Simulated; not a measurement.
# K4Ni2O4, r2SCAN +U: a self-consistent calculation at fixed positions

Program: an electronic-structure code (development build), plane waves with its own PAW datasets. The cell matches entry 1530497 of the Crystallography Open Database, at 1.010 times its volume per atom.

## Input

Lengths are in Å, energies in eV and positions fractional. Keys for the starting density, mixing and convergence are left out.

```yaml
crystal:
  lattice:
    - [-1.98316941, 1.98316941, 6.44118654]
    - [1.98316941, -1.98316941, 6.44118654]
    - [3.96633882, 3.96633882, -12.88237309]
  atoms:
    - { symbol: K, position: [0.6574, 0.6574, 0.0] }
    - { symbol: K, position: [0.6574, 0.6574, 0.5] }
    - { symbol: K, position: [0.3426, 0.3426, 0.0] }
    - { symbol: K, position: [0.3426, 0.3426, 0.5] }
    - { symbol: Ni, position: [0.0, 0.0, 0.0], spin: 2.0 }
    - { symbol: Ni, position: [0.0, 0.0, 0.5], spin: -2.0 }
    - { symbol: O, position: [0.8686, 0.8686, 0.0] }
    - { symbol: O, position: [0.8686, 0.8686, 0.5] }
    - { symbol: O, position: [0.1314, 0.1314, 0.0] }
    - { symbol: O, position: [0.1314, 0.1314, 0.5] }
kpoints:
  mp_grid: { grid: [5, 5, 3], shift: [0.0, 0.0, 0.0] }
magnetization:
  spin_polarized: true
scf:
  occupations: { method: tetrahedron }
hamiltonian:
  pseudopotentials: { kind: paw }
  xc: r2scan
  hubbard:
    projectors: all-electron-ortho-atomic
    sites: [{ species: Ni, l: d, u: 7.22, j: 0.44 }]
basis:
  ecutwfc: 500
```

## Result

- Free energy: -20133.4612 eV per cell, -2013.3461 eV per atom (its zero depends on the PAW datasets)
- Valence electrons: 96
- k-points at the start of the run: 38 (the crystal's symmetry wasn't imposed)
- Spin: collinear
- Total spin moment of the cell: about 0.0 μB

Electrons near each atom are the smooth valence density's integral over a sphere (radii in Å: K 1.40, Ni 1.38, O 0.95). The spheres may overlap, only waves up to 11 Å⁻¹ are summed, and the values aren't ionic charges. The spin moments are the program's own, from other spheres that don't overlap.

| Atom | Electrons | Spin moment, μB |
|---|---|---|
| K 1 | 7.86 | 0.00 |
| K 2 | 7.86 | 0.00 |
| K 3 | 7.86 | 0.00 |
| K 4 | 7.86 | 0.00 |
| Ni 5 | 18.49 | 1.55 |
| Ni 6 | 18.49 | -1.55 |
| O 7 | 5.70 | 0.13 |
| O 8 | 5.70 | -0.13 |
| O 9 | 5.70 | 0.13 |
| O 10 | 5.70 | -0.13 |

Long-wave Fourier components of the smooth valence density, as its integral over the cell times exp(-iG·r), in electrons:

| h k l | d, Å | Re | Im |
|---|---|---|---|
| 1 1 -2 | 6.441 | 19.2 | 0.00 |
| 0 1 -2 | 3.791 | 30.2 | 0.00 |
| 1 0 -2 | 3.791 | 30.2 | 0.00 |
| 0 1 0 | 3.791 | 30.2 | 0.00 |
| 1 0 0 | 3.791 | 30.2 | 0.00 |
| 2 2 -4 | 3.221 | -6.41 | 0.00 |
| 1 2 -4 | 2.914 | 31.7 | 0.00 |
| 2 1 -4 | 2.914 | 31.7 | 0.00 |
| 1 2 -2 | 2.914 | 31.7 | 0.00 |
| 2 1 -2 | 2.914 | 31.7 | 0.00 |
| 0 0 2 | 2.805 | 62.2 | 0.00 |
| 1 -1 0 | 2.805 | 62.2 | 0.00 |
| 1 1 -4 | 2.571 | 16.4 | 0.00 |
| 0 2 -2 | 2.571 | 16.4 | 0.00 |

This state isn't known to be the ground state.
